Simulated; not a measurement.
# LuFe2O4ClPt, PBE with spin-orbit coupling: a self-consistent calculation at fixed positions

Program: an electronic-structure code (development build), plane waves with its own PAW datasets. The cell is a crystal's, with a point defect. It was generated, and needn't be a real material.

## Input

Lengths are in Å, energies in eV and positions fractional. Keys for the starting density, mixing and convergence are left out.

```yaml
crystal:
  lattice:
    - [3.624848, -0.004797, 0.002501]
    - [-0.004797, 3.621638, -0.011666]
    - [0.005938, -0.0277, 8.610879]
  atoms:
    - { symbol: Lu, position: [0.957672, 0.975594, 0.987751] }
    - { symbol: Fe, position: [0.501391, 0.447327, 0.737348] }
    - { symbol: Fe, position: [0.533896, 0.524398, 0.278951] }
    - { symbol: O, position: [0.494501, 0.061779, 0.835026] }
    - { symbol: O, position: [0.983492, 0.507366, 0.834763] }
    - { symbol: O, position: [0.494708, 0.067647, 0.147808] }
    - { symbol: O, position: [0.041877, 0.485085, 0.142889] }
    - { symbol: Cl, position: [0.021187, 0.014364, 0.492007] }
    - { symbol: Pt, position: [0.529656, 0.1037, 0.479403] }
kpoints:
  mp_grid: { grid: [5, 5, 2], shift: [0.0, 0.0, 0.5] }
magnetization:
  noncollinear: true
  spin_orbit: true
scf:
  occupations: { method: fermi_dirac }
hamiltonian:
  pseudopotentials: { kind: paw_fr }
  xc: pbe
total_charge: 2
basis:
  ecutwfc: 420
```

## Result

- Free energy: -39636.1136 eV per cell, -4404.0126 eV per atom (its zero depends on the PAW datasets)
- Energy extrapolated to zero smearing: -39635.8973 eV per cell
- Valence electrons: 104
- k-points at the start of the run: 25
- Spin: spinor wavefunctions, with every site's spin moment under 0.01 μB

Electrons near each atom are the smooth valence density's integral over a sphere (radii in Å: Lu 1.40, Fe 1.40, O 0.95, Cl 1.28, Pt 1.40). The spheres may overlap, only waves up to 11 Å⁻¹ are summed, and the values aren't ionic charges.

| Atom | Electrons |
|---|---|
| Lu 1 | 23.05 |
| Fe 2 | 16.31 |
| Fe 3 | 15.44 |
| O 4 | 5.70 |
| O 5 | 5.60 |
| O 6 | 5.48 |
| O 7 | 5.46 |
| Cl 8 | 7.94 |
| Pt 9 | 18.35 |

Long-wave Fourier components of the smooth valence density, as its integral over the cell times exp(-iG·r), in electrons:

| h k l | d, Å | Re | Im |
|---|---|---|---|
| 0 0 1 | 8.611 | 9.57 | 0.30 |
| 0 0 2 | 4.305 | 5.10 | 8.79 |
| 1 0 0 | 3.625 | -14.3 | 8.38 |
| 0 1 0 | 3.622 | 8.17 | -11.4 |
| 0 1 -1 | 3.346 | 3.43 | 7.75 |
| 1 0 1 | 3.342 | 29.2 | 4.47 |
| 1 0 -1 | 3.339 | 27.4 | -0.55 |
| 0 1 1 | 3.331 | 11.3 | 8.20 |
| 0 0 3 | 2.870 | -4.69 | -4.94 |
| 0 1 -2 | 2.780 | 47.4 | -3.21 |
| 1 0 2 | 2.775 | 26.5 | 1.74 |
| 1 0 -2 | 2.771 | 33.2 | 5.39 |
| 0 1 2 | 2.763 | 45.7 | 2.26 |
| 1 -1 0 | 2.565 | 15.1 | -9.26 |

A later search on this cell and these settings reached a state 243 meV per atom lower, so the state above isn't the ground state.
